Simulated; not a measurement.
# RbCo3O6, r2SCAN +U: a self-consistent calculation at fixed positions

Program: an electronic-structure code (development build), plane waves with its own PAW datasets. The cell is a known structure type with other elements put in, at an estimated volume. It was generated, and needn't be a real material.

## Input

Lengths are in Å, energies in eV and positions fractional. Keys for the starting density, mixing and convergence are left out.

```yaml
crystal:
  lattice:
    - [5.61428688, 3.24141081, 1.14410963]
    - [-5.61428688, 3.24141081, 1.14410963]
    - [0.0, -6.48282062, 1.14410963]
  atoms:
    - { symbol: Rb, position: [0.7871, 0.7871, 0.7871] }
    - { symbol: Co, position: [0.2862, 0.2863, 0.7965] }
    - { symbol: Co, position: [0.7965, 0.2862, 0.2863] }
    - { symbol: Co, position: [0.2863, 0.7965, 0.2862] }
    - { symbol: O, position: [0.0235, 0.7626, 0.5386] }
    - { symbol: O, position: [0.5386, 0.0235, 0.7626] }
    - { symbol: O, position: [0.7626, 0.5386, 0.0235] }
    - { symbol: O, position: [0.5386, 0.7626, 0.0235] }
    - { symbol: O, position: [0.7626, 0.0235, 0.5386] }
    - { symbol: O, position: [0.0235, 0.5386, 0.7626] }
kpoints:
  mp_grid: { grid: [6, 6, 6], shift: [0.0, 0.0, 0.0] }
magnetization:
  spin_polarized: false
scf:
  occupations: { method: fermi_dirac, width: 0.0662 }
  lower_state_search: "off"
hamiltonian:
  pseudopotentials: { kind: paw }
  xc: r2scan
  hubbard: { projectors: atomic, sites: [{ species: Co, l: d, u_eff: 3.17 }] }
basis:
  ecutwfc: 500
```

## Result

- Free energy: -22061.1988 eV per cell, -2206.1199 eV per atom (its zero depends on the PAW datasets)
- Energy extrapolated to zero smearing: -22061.0995 eV per cell
- Valence electrons: 96
- k-points at the start of the run: 40
- Spin: not polarised

Electrons near each atom are the smooth valence density's integral over a sphere (radii in Å: Rb 1.40, Co 1.39, O 0.95). The spheres may overlap, only waves up to 11 Å⁻¹ are summed, and the values aren't ionic charges.

| Atom | Electrons |
|---|---|
| Rb 1 | 7.55 |
| Co 2 | 16.68 |
| Co 3 | 16.68 |
| Co 4 | 16.68 |
| O 5 | 5.49 |
| O 6 | 5.49 |
| O 7 | 5.49 |
| O 8 | 5.49 |
| O 9 | 5.49 |
| O 10 | 5.49 |

Eigenvalues of the Hubbard occupation matrices (for one spin):

- Co 2 3d: 0.33 0.64 0.96 0.97 0.97
- Co 3 3d: 0.33 0.64 0.96 0.97 0.97
- Co 4 3d: 0.33 0.64 0.96 0.97 0.97

Long-wave Fourier components of the smooth valence density, as its integral over the cell times exp(-iG·r), in electrons:

| h k l | d, Å | Re | Im |
|---|---|---|---|
| 0 1 -1 | 5.614 | -18.3 | 0.02 |
| 1 0 -1 | 5.614 | -18.3 | -0.02 |
| 1 -1 0 | 5.614 | -18.3 | 0.02 |
| 1 -2 1 | 3.241 | -2.19 | 0.84 |
| 1 1 -2 | 3.241 | -2.19 | 0.84 |
| 2 -1 -1 | 3.241 | -2.19 | -0.84 |
| 0 1 0 | 3.237 | -0.17 | 1.84 |
| 1 0 0 | 3.237 | -0.17 | 1.84 |
| 0 0 1 | 3.237 | -0.17 | 1.84 |
| 0 2 -2 | 2.807 | 31.7 | 0.00 |
| 2 0 -2 | 2.807 | 31.7 | 0.00 |
| 2 -2 0 | 2.807 | 31.7 | 0.00 |
| 1 1 -1 | 2.804 | 11.1 | 30.0 |
| 1 -1 1 | 2.804 | 11.1 | 30.0 |

This state isn't known to be the ground state.
